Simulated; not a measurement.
# Ce2Si4Cr4C2, a composed functional: a self-consistent calculation at fixed positions

Program: an electronic-structure code (development build), plane waves with its own PAW datasets. The cell is a slab in vacuum. It was generated, and needn't be a real material.

## Input

Lengths are in Å, energies in eV and positions fractional. Keys for the starting density, mixing and convergence are left out.

```yaml
crystal:
  lattice:
    - [4.022525, 0.0, 0.0]
    - [0.001326, -5.271854, 0.0]
    - [0.0, 0.0, 20.891869]
  atoms:
    - { symbol: Ce, position: [0.988631, 0.990666, 0.145658] }
    - { symbol: Ce, position: [0.017541, 0.037398, 0.334279] }
    - { symbol: Si, position: [0.517847, 0.23008, 0.046502] }
    - { symbol: Si, position: [0.494802, 0.216002, 0.243513] }
    - { symbol: Si, position: [0.515546, 0.746395, 0.05273] }
    - { symbol: Si, position: [0.489208, 0.78544, 0.239094] }
    - { symbol: Cr, position: [0.989216, 0.494843, 0.056505] }
    - { symbol: Cr, position: [0.957838, 0.525205, 0.238721] }
    - { symbol: Cr, position: [0.499731, 0.482787, 0.151927] }
    - { symbol: Cr, position: [0.472863, 0.494873, 0.336083] }
    - { symbol: C, position: [0.959031, 0.533148, 0.138703] }
    - { symbol: C, position: [0.967702, 0.509165, 0.329788] }
kpoints:
  mp_grid: { grid: [5, 4, 1], shift: [0.0, 0.0, 0.0] }
magnetization:
  spin_polarized: false
scf:
  occupations: { method: fermi_dirac }
  lower_state_search: "off"
hamiltonian:
  pseudopotentials: { kind: paw }
  xc: { exchange: rpbe, correlation: lyp }
basis:
  ecutwfc: 420
```

## Result

- Free energy: -29752.1176 eV per cell, -2479.3431 eV per atom (its zero depends on the PAW datasets)
- Energy extrapolated to zero smearing: -29751.8090 eV per cell
- Valence electrons: 104
- k-points at the start of the run: 11
- Spin: not polarised

Electrons near each atom are the smooth valence density's integral over a sphere (radii in Å: Ce 1.40, Si 1.40, Cr 1.40, C 1.06). The spheres may overlap, only waves up to 11 Å⁻¹ are summed, and the values aren't ionic charges.

| Atom | Electrons |
|---|---|
| Ce 1 | 9.47 |
| Ce 2 | 9.42 |
| Si 3 | 3.39 |
| Si 4 | 3.86 |
| Si 5 | 3.49 |
| Si 6 | 3.86 |
| Cr 7 | 14.14 |
| Cr 8 | 14.09 |
| Cr 9 | 14.08 |
| Cr 10 | 13.68 |
| C 11 | 4.18 |
| C 12 | 3.87 |

Long-wave Fourier components of the smooth valence density, as its integral over the cell times exp(-iG·r), in electrons:

| h k l | d, Å | Re | Im |
|---|---|---|---|
| 0 0 1 | 20.892 | 24.6 | -77.9 |
| 0 0 2 | 10.446 | -26.2 | -18.1 |
| 0 0 3 | 6.964 | 7.98 | -7.06 |
| 0 1 0 | 5.272 | -36.8 | -0.77 |
| 0 0 4 | 5.223 | -12.2 | -20.0 |
| 0 1 1 | 5.112 | -12.0 | 27.7 |
| 0 1 -1 | 5.112 | -11.7 | -25.8 |
| 0 1 2 | 4.706 | 9.64 | 8.00 |
| 0 1 -2 | 4.706 | 5.58 | -10.0 |
| 0 1 3 | 4.203 | -5.41 | -0.57 |
| 0 1 -3 | 4.203 | -1.88 | -4.58 |
| 0 0 5 | 4.178 | -8.83 | 10.3 |
| 1 0 0 | 4.022 | 11.2 | 3.15 |
| 1 0 1 | 3.950 | 9.79 | -3.72 |

This state isn't known to be the ground state.
